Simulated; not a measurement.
# Sb2Au2Na4, r2SCAN: a self-consistent calculation at fixed positions

Program: an electronic-structure code (development build), plane waves with its own PAW datasets. The cell is strained, with displaced atoms. It was generated, and needn't be a real material.

## Input

Lengths are in Å, energies in eV and positions fractional. Keys for the starting density, mixing and convergence are left out.

```yaml
crystal:
  lattice:
    - [4.672077, 3.739135, 0.118396]
    - [4.6522, -3.714745, 0.12626]
    - [-0.154008, 0.006075, -5.827298]
  atoms:
    - { symbol: Sb, position: [0.223418, 0.780296, 0.749529] }
    - { symbol: Sb, position: [0.791333, 0.263851, 0.289526] }
    - { symbol: Au, position: [0.457876, 0.547478, 0.990279] }
    - { symbol: Au, position: [0.492605, 0.513981, 0.50382] }
    - { symbol: Na, position: [0.690344, 0.910658, 0.730467] }
    - { symbol: Na, position: [0.342668, 0.031224, 0.216272] }
    - { symbol: Na, position: [0.944602, 0.666719, 0.211285] }
    - { symbol: Na, position: [0.939972, 0.314776, 0.740977] }
kpoints:
  mp_grid: { grid: [3, 3, 3], shift: [0.5, 0.0, 0.5] }
magnetization:
  spin_polarized: false
scf:
  occupations: { method: fermi_dirac, width: 0.0535 }
  lower_state_search: "off"
hamiltonian:
  pseudopotentials: { kind: paw }
  xc: r2scan
basis:
  ecutwfc: 500
```

## Result

- Free energy: -45281.7929 eV per cell, -5660.2241 eV per atom (its zero depends on the PAW datasets)
- Energy extrapolated to zero smearing: -45281.7929 eV per cell
- Valence electrons: 104
- k-points at the start of the run: 14
- Spin: not polarised

Electrons near each atom are the smooth valence density's integral over a sphere (radii in Å: Sb 1.40, Au 1.40, Na 1.40). The spheres may overlap, only waves up to 11 Å⁻¹ are summed, and the values aren't ionic charges.

| Atom | Electrons |
|---|---|
| Sb 1 | 13.64 |
| Sb 2 | 13.37 |
| Au 3 | 18.13 |
| Au 4 | 18.13 |
| Na 5 | 8.26 |
| Na 6 | 8.22 |
| Na 7 | 8.28 |
| Na 8 | 8.31 |

Long-wave Fourier components of the smooth valence density, as the integral over the cell of the density times exp(-iG·r), in electrons:

| h k l | d, Å | Re | Im |
|---|---|---|---|
| 1 0 0 | 5.835 | -19.4 | 1.11 |
| 0 0 1 | 5.821 | -1.06 | 2.10 |
| 0 1 0 | 5.805 | -23.6 | 8.39 |
| 1 1 0 | 4.657 | 36.1 | -9.13 |
| 1 0 -1 | 4.187 | -8.13 | -6.77 |
| 0 1 -1 | 4.183 | 15.4 | 5.26 |
| 1 0 1 | 4.058 | 8.94 | -8.13 |
| 0 1 1 | 4.041 | -13.2 | 8.42 |
| 1 1 -1 | 3.734 | -3.38 | -5.50 |
| 1 -1 0 | 3.727 | -2.64 | 5.77 |
| 1 1 1 | 3.547 | -4.65 | 7.15 |
| 1 -1 1 | 3.142 | -19.7 | 1.79 |
| 1 -1 -1 | 3.135 | 19.1 | -0.81 |
| 2 0 0 | 2.917 | 8.00 | 18.6 |

This state isn't known to be the ground state.
